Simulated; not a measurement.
# SnS4Cu2Hg, PBE: a self-consistent calculation at fixed positions

Program: an electronic-structure code (development build), plane waves with its own PAW datasets. The cell is a known structure type with other elements put in, then strained and with its atoms displaced. It was generated, and needn't be a real material.

## Input

Lengths are in Å, energies in eV and positions fractional. Keys for the starting density, mixing and convergence are left out.

```yaml
crystal:
  lattice:
    - [-0.140185, 5.642807, -0.156002]
    - [5.302253, -0.140185, 0.029522]
    - [2.552119, 2.904106, -5.593802]
  atoms:
    - { symbol: Sn, position: [0.453109, 0.520798, 0.002794] }
    - { symbol: S, position: [0.420574, 0.396915, 0.718687] }
    - { symbol: S, position: [0.575304, 0.117438, 0.276957] }
    - { symbol: S, position: [0.826893, 0.879721, 0.738052] }
    - { symbol: S, position: [0.101223, 0.550497, 0.291556] }
    - { symbol: Cu, position: [0.716565, 0.211884, 0.55082], spin: 1, spin_axis: [0.58935, 0.74141, -0.3209] }
    - { symbol: Cu, position: [0.239383, 0.740844, 0.51115], spin: 1, spin_axis: [0.12802, -0.97792, 0.1652] }
    - { symbol: Hg, position: [0.058579, 0.036629, 0.98943] }
kpoints:
  mp_grid: { grid: [4, 4, 3], shift: [0.0, 0.5, 0.0] }
magnetization:
  noncollinear: true
  spin_orbit: false
scf:
  occupations: { method: fermi_dirac }
hamiltonian:
  pseudopotentials: { kind: paw }
  xc: pbe
basis:
  ecutwfc: 420
```

## Result

- Free energy: -36696.3237 eV per cell, -4587.0405 eV per atom (its zero depends on the PAW datasets)
- Energy extrapolated to zero smearing: -36696.3220 eV per cell
- Valence electrons: 96
- k-points at the start of the run: 24
- Spin: spinor wavefunctions, with every site's spin moment under 0.01 μB

Electrons near each atom are the smooth valence density's integral over a sphere (radii in Å: Sn 1.40, S 1.32, Cu 1.40, Hg 1.40). The spheres may overlap, only waves up to 11 Å⁻¹ are summed, and the values aren't ionic charges.

| Atom | Electrons |
|---|---|
| Sn 1 | 12.70 |
| S 2 | 5.78 |
| S 3 | 5.34 |
| S 4 | 5.62 |
| S 5 | 5.60 |
| Cu 6 | 19.16 |
| Cu 7 | 18.58 |
| Hg 8 | 18.65 |

Long-wave Fourier components of the smooth valence density, as its integral over the cell times exp(-iG·r), in electrons:

| h k l | d, Å | Re | Im |
|---|---|---|---|
| 0 0 1 | 5.524 | -8.58 | 7.65 |
| 1 0 1 | 5.132 | 1.30 | -8.69 |
| 1 0 0 | 4.909 | 0.23 | -8.18 |
| 0 1 0 | 4.793 | 7.04 | -3.05 |
| 0 1 1 | 4.760 | 5.44 | -0.12 |
| 1 -1 0 | 3.960 | -8.43 | 3.19 |
| 1 1 1 | 3.764 | -9.62 | -7.43 |
| 1 -1 1 | 3.289 | 50.7 | 7.84 |
| 1 0 2 | 3.163 | 11.3 | -6.49 |
| 1 1 2 | 3.155 | 50.9 | -18.9 |
| 1 -1 -1 | 3.152 | 50.2 | -4.51 |
| 1 1 0 | 3.067 | 44.3 | 12.3 |
| 0 1 -1 | 3.036 | -0.18 | -5.05 |
| 0 1 2 | 3.011 | 0.31 | 1.80 |

This state isn't known to be the ground state.
